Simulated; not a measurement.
# Ta4Ga10, a composed functional: a self-consistent calculation at fixed positions

Program: an electronic-structure code (development build), plane waves with its own PAW datasets. The cell is a known structure type with other elements put in, at an estimated volume, with no exact symmetry. It was generated, and needn't be a real material.

## Input

Lengths are in Å, energies in eV and positions fractional. Keys for the starting density, mixing and convergence are left out.

```yaml
crystal:
  lattice:
    - [9.25095854, 0.02819542, -0.08713982]
    - [0.02819542, 9.26503806, -0.22414558]
    - [-0.02616731, -0.06730845, 2.81843619]
  atoms:
    - { symbol: Ta, position: [0.312591, 0.830108, 0.534133] }
    - { symbol: Ta, position: [0.190214, 0.316134, 0.516242] }
    - { symbol: Ta, position: [0.671756, 0.186151, 0.528396] }
    - { symbol: Ta, position: [0.825903, 0.691509, 0.516795] }
    - { symbol: Ga, position: [0.295589, 0.56863, 0.010978] }
    - { symbol: Ga, position: [0.433041, 0.298501, 0.990754] }
    - { symbol: Ga, position: [0.69552, 0.447211, 0.029381] }
    - { symbol: Ga, position: [0.547951, 0.713989, 0.976311] }
    - { symbol: Ga, position: [0.801206, 0.942868, 0.002177] }
    - { symbol: Ga, position: [0.940534, 0.210986, 0.003959] }
    - { symbol: Ga, position: [0.208923, 0.06743, 0.010906] }
    - { symbol: Ga, position: [0.048068, 0.800168, 0.016288] }
    - { symbol: Ga, position: [0.491885, 0.995095, 0.009359] }
    - { symbol: Ga, position: [0.025867, 0.500078, 0.039971] }
kpoints:
  mp_grid: { grid: [2, 2, 6], shift: [0.0, 0.5, 0.0] }
magnetization:
  spin_polarized: false
scf:
  occupations: { method: fermi_dirac }
  lower_state_search: "off"
hamiltonian:
  pseudopotentials: { kind: paw }
  xc: { exchange: r2scan, correlation: pbe }
basis:
  ecutwfc: 500
```

## Result

- Free energy: -77667.8313 eV per cell, -5547.7022 eV per atom (its zero depends on the PAW datasets)
- Energy extrapolated to zero smearing: -77667.7637 eV per cell
- Valence electrons: 182
- k-points at the start of the run: 12
- Spin: not polarised

Electrons near each atom are the smooth valence density's integral over a sphere (radii in Å: Ta 1.40, Ga 1.40). The spheres may overlap, only waves up to 11 Å⁻¹ are summed, and the values aren't ionic charges.

| Atom | Electrons |
|---|---|
| Ta 1 | 11.32 |
| Ta 2 | 11.39 |
| Ta 3 | 11.15 |
| Ta 4 | 11.21 |
| Ga 5 | 12.16 |
| Ga 6 | 12.21 |
| Ga 7 | 12.04 |
| Ga 8 | 12.13 |
| Ga 9 | 12.15 |
| Ga 10 | 12.05 |
| Ga 11 | 12.21 |
| Ga 12 | 12.22 |
| Ga 13 | 12.28 |
| Ga 14 | 12.20 |

Long-wave Fourier components of the smooth valence density, as its integral over the cell times exp(-iG·r), in electrons:

| h k l | d, Å | Re | Im |
|---|---|---|---|
| 0 1 0 | 9.257 | 1.59 | 0.49 |
| 1 0 0 | 9.250 | -0.86 | -4.64 |
| 1 1 0 | 6.561 | -7.51 | 2.37 |
| 1 -1 0 | 6.525 | -4.67 | 0.19 |
| 0 2 0 | 4.628 | -9.59 | 2.78 |
| 2 0 0 | 4.625 | -5.98 | 1.08 |
| 1 2 0 | 4.148 | 2.64 | -2.08 |
| 2 1 0 | 4.146 | -7.72 | 8.41 |
| 1 -2 0 | 4.130 | -4.38 | -1.30 |
| 2 -1 0 | 4.128 | 7.69 | 2.78 |
| 2 2 0 | 3.280 | -17.3 | -1.94 |
| 2 -2 0 | 3.263 | -15.3 | -6.45 |
| 0 3 0 | 3.086 | -1.68 | 2.35 |
| 3 0 0 | 3.083 | 1.23 | 0.29 |

This state isn't known to be the ground state.
